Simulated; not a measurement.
# Ca2Si2K2S7Se, r2SCAN: a self-consistent calculation at fixed positions

Program: an electronic-structure code (development build), plane waves with its own PAW datasets. The cell is a crystal's, with a point defect. It was generated, and needn't be a real material.

## Input

Lengths are in Å, energies in eV and positions fractional. Keys for the starting density, mixing and convergence are left out.

```yaml
crystal:
  lattice:
    - [6.455132, 0.015951, 0.108337]
    - [0.016291, 6.443961, -0.053389]
    - [-2.47142, -0.072216, 7.949996]
  atoms:
    - { symbol: Ca, position: [0.241127, 0.935516, 0.960283] }
    - { symbol: Ca, position: [0.740341, 0.451522, 0.034543] }
    - { symbol: Si, position: [0.715435, 0.971242, 0.830369] }
    - { symbol: Si, position: [0.298433, 0.508885, 0.174301] }
    - { symbol: K, position: [0.245947, 0.984504, 0.444479] }
    - { symbol: K, position: [0.782435, 0.455679, 0.569182] }
    - { symbol: S, position: [0.514791, 0.239931, 0.753227] }
    - { symbol: S, position: [0.565939, 0.735727, 0.219324] }
    - { symbol: S, position: [0.482489, 0.22078, 0.188779] }
    - { symbol: S, position: [0.516149, 0.743706, 0.797395] }
    - { symbol: S, position: [0.927149, 0.9939, 0.677149] }
    - { symbol: S, position: [0.080107, 0.474833, 0.329019] }
    - { symbol: Se, position: [0.077296, 0.5637, 0.95798] }
    - { symbol: S, position: [0.932702, 0.036557, 0.040636] }
kpoints:
  mp_grid: { grid: [3, 3, 3], shift: [0.5, 0.5, 0.5] }
magnetization:
  spin_polarized: false
scf:
  occupations: { method: fermi_dirac }
  lower_state_search: "off"
hamiltonian:
  pseudopotentials: { kind: paw }
  xc: r2scan
total_charge: 1
basis:
  ecutwfc: 500
```

## Result

- Free energy: -19844.0376 eV per cell, -1417.4313 eV per atom (its zero depends on the PAW datasets)
- Energy extrapolated to zero smearing: -19843.8273 eV per cell
- Valence electrons: 103
- k-points at the start of the run: 14
- Spin: not polarised

Electrons near each atom are the smooth valence density's integral over a sphere (radii in Å: Ca 1.40, Si 1.40, K 1.40, S 1.32, Se 1.40). The spheres may overlap, only waves up to 11 Å⁻¹ are summed, and the values aren't ionic charges.

| Atom | Electrons |
|---|---|
| Ca 1 | 8.73 |
| Ca 2 | 8.59 |
| Si 3 | 4.74 |
| Si 4 | 4.23 |
| K 5 | 7.81 |
| K 6 | 7.83 |
| S 7 | 5.34 |
| S 8 | 5.28 |
| S 9 | 5.32 |
| S 10 | 5.58 |
| S 11 | 5.35 |
| S 12 | 5.29 |
| Se 13 | 15.46 |
| S 14 | 5.62 |

Long-wave Fourier components of the smooth valence density, as its integral over the cell times exp(-iG·r), in electrons:

| h k l | d, Å | Re | Im |
|---|---|---|---|
| 0 0 1 | 7.989 | 25.1 | 3.81 |
| 0 1 0 | 6.443 | -7.88 | 4.10 |
| 1 0 0 | 6.196 | 6.92 | -2.54 |
| 1 0 -1 | 5.738 | 13.7 | -6.15 |
| 0 1 -1 | 5.057 | -5.94 | 1.16 |
| 0 1 1 | 4.975 | -10.8 | 12.6 |
| 1 -1 0 | 4.466 | -15.1 | -14.7 |
| 1 1 0 | 4.466 | -0.11 | -7.99 |
| 1 0 1 | 4.341 | 0.18 | -0.93 |
| 1 1 -1 | 4.311 | 2.38 | 4.97 |
| 1 -1 -1 | 4.260 | -11.1 | 3.27 |
| 0 0 2 | 3.995 | 15.8 | 2.67 |
| 1 0 -2 | 3.892 | 4.44 | -11.4 |
| 1 -1 1 | 3.616 | -8.38 | -0.51 |

This state isn't known to be the ground state.
